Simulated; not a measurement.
# N4Be4Ca2, PBE: a self-consistent calculation at fixed positions

Program: an electronic-structure code (development build), plane waves with its own PAW datasets. The cell is strained, with displaced atoms. It was generated, and needn't be a real material.

## Input

Lengths are in Å, energies in eV and positions fractional. Keys for the starting density, mixing and convergence are left out.

```yaml
crystal:
  lattice:
    - [-2.714121, 2.755079, 3.419809]
    - [2.71909, -2.745971, 3.416464]
    - [2.801902, 2.833752, -3.412447]
  atoms:
    - { symbol: "N", position: [0.33152, 0.845879, 0.166909] }
    - { symbol: "N", position: [0.836606, 0.667206, 0.488163] }
    - { symbol: "N", position: [0.664369, 0.169876, 0.835951] }
    - { symbol: "N", position: [0.164985, 0.314892, 0.498102] }
    - { symbol: Be, position: [0.883779, 0.377399, 0.239752] }
    - { symbol: Be, position: [0.373954, 0.114997, 0.497084] }
    - { symbol: Be, position: [0.114192, 0.616708, 0.731072] }
    - { symbol: Be, position: [0.628105, 0.885347, 0.501886] }
    - { symbol: Ca, position: [0.250666, 0.262592, 0.99916] }
    - { symbol: Ca, position: [0.757236, 0.747325, 0.998607] }
kpoints:
  mp_grid: { grid: [4, 4, 5], shift: [0.0, 0.5, 0.0] }
magnetization:
  spin_polarized: false
scf:
  occupations: { method: fermi_dirac }
  lower_state_search: "off"
hamiltonian:
  pseudopotentials: { kind: paw }
  xc: pbe
basis:
  ecutwfc: 420
```

## Result

- Free energy: -5551.3271 eV per cell, -555.1327 eV per atom (its zero depends on the PAW datasets)
- Energy extrapolated to zero smearing: -5551.3271 eV per cell
- Valence electrons: 48
- k-points at the start of the run: 40
- Spin: not polarised

Electrons near each atom are the smooth valence density's integral over a sphere (radii in Å: N 1.02, Be 1.31, Ca 1.40). The spheres may overlap, only waves up to 11 Å⁻¹ are summed, and the values aren't ionic charges.

| Atom | Electrons |
|---|---|
| N 1 | 5.05 |
| N 2 | 5.09 |
| N 3 | 5.10 |
| N 4 | 5.08 |
| Be 5 | 3.89 |
| Be 6 | 4.32 |
| Be 7 | 3.76 |
| Be 8 | 3.84 |
| Ca 9 | 8.56 |
| Ca 10 | 8.56 |

Long-wave Fourier components of the smooth valence density, as the integral over the cell of the density times exp(-iG·r), in electrons:

| h k l | d, Å | Re | Im |
|---|---|---|---|
| 1 0 0 | 4.332 | 0.51 | -0.07 |
| 0 1 -1 | 4.320 | -1.18 | 0.16 |
| 0 1 0 | 4.297 | 0.05 | -0.47 |
| 1 0 -1 | 4.291 | -0.04 | 0.42 |
| 0 0 1 | 3.990 | 7.67 | -0.34 |
| 1 -1 0 | 3.866 | 7.80 | -0.71 |
| 1 1 -1 | 3.418 | 6.28 | 0.53 |
| 1 -1 1 | 2.793 | 3.34 | 0.05 |
| 1 -1 -1 | 2.760 | 4.02 | 0.13 |
| 1 1 0 | 2.599 | -14.0 | 0.14 |
| 1 1 -2 | 2.592 | -13.4 | 0.85 |
| 2 0 -1 | 2.562 | -13.9 | 0.23 |
| 0 2 -1 | 2.560 | -12.8 | 1.52 |
| 1 0 1 | 2.371 | -7.39 | -0.06 |

This state isn't known to be the ground state.
